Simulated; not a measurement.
# FeF3Na, PBE +U: a self-consistent calculation at fixed positions

Program: an electronic-structure code (development build), plane waves with its own PAW datasets. The cell is a known structure type with other elements put in, at an estimated volume. It was generated, and needn't be a real material.

## Input

Lengths are in Å, energies in eV and positions fractional. Keys for the starting density, mixing and convergence are left out.

```yaml
crystal:
  lattice:
    - [4.27084081, 0.0, 0.0]
    - [0.0, 4.27084081, 0.0]
    - [0.0, 0.0, 4.27084081]
  atoms:
    - { symbol: Fe, position: [0.0, 0.0, 0.0], spin: 4.0 }
    - { symbol: F, position: [0.5, 0.0, 0.0] }
    - { symbol: F, position: [0.0, 0.5, 0.0] }
    - { symbol: F, position: [0.0, 0.0, 0.5] }
    - { symbol: Na, position: [0.5, 0.5, 0.5] }
kpoints:
  mp_grid: { grid: [4, 4, 4], shift: [0.5, 0.5, 0.5] }
magnetization:
  spin_polarized: true
scf:
  occupations: { method: gaussian, width: 0.0155 }
hamiltonian:
  pseudopotentials: { kind: paw }
  xc: pbe
  hubbard:
    projectors: all-electron-ortho-atomic
    sites: [{ species: Fe, l: d, u_eff: 4.68 }]
basis:
  ecutwfc: 420
```

## Result

- Free energy: -8393.7034 eV per cell, -1678.7407 eV per atom (its zero depends on the PAW datasets)
- Energy extrapolated to zero smearing: -8393.7034 eV per cell
- Valence electrons: 46
- k-points at the start of the run: 32 (the crystal's symmetry wasn't imposed)
- Spin: collinear
- Total spin moment of the cell: about 4.0 μB

Electrons near each atom are the smooth valence density's integral over a sphere (radii in Å: Fe 1.40, F 0.96, Na 1.40). The spheres may overlap, only waves up to 11 Å⁻¹ are summed, and the values aren't ionic charges. The spin moments are the program's own, from other spheres that don't overlap.

| Atom | Electrons | Spin moment, μB |
|---|---|---|
| Fe 1 | 15.05 | 3.53 |
| F 2 | 6.69 | 0.04 |
| F 3 | 6.69 | 0.04 |
| F 4 | 6.69 | 0.04 |
| Na 5 | 8.05 | 0.00 |

Eigenvalues of the Hubbard occupation matrices (spin up; spin down):

- Fe 1 3d: 1.00 1.00 1.00 1.00 1.00; 0.02 0.03 0.06 0.07 1.00

Long-wave Fourier components of the smooth valence density, as the integral over the cell of the density times exp(-iG·r), in electrons:

| h k l | d, Å | Re | Im |
|---|---|---|---|
| 0 0 1 | 4.271 | 12.0 | 0.00 |
| 0 1 0 | 4.271 | 12.0 | 0.00 |
| 1 0 0 | 4.271 | 11.9 | 0.00 |
| 0 1 1 | 3.020 | 12.5 | 0.00 |
| 0 1 -1 | 3.020 | 12.3 | 0.00 |
| 1 0 1 | 3.020 | 12.4 | 0.00 |
| 1 0 -1 | 3.020 | 12.4 | 0.00 |
| 1 1 0 | 3.020 | 12.4 | 0.00 |
| 1 -1 0 | 3.020 | 12.4 | 0.00 |
| 1 1 1 | 2.466 | -10.5 | 0.00 |
| 1 1 -1 | 2.466 | -10.7 | 0.00 |
| 1 -1 1 | 2.466 | -10.7 | 0.00 |
| 1 -1 -1 | 2.466 | -10.5 | 0.00 |
| 0 0 2 | 2.135 | 27.4 | 0.00 |

This state isn't known to be the ground state.
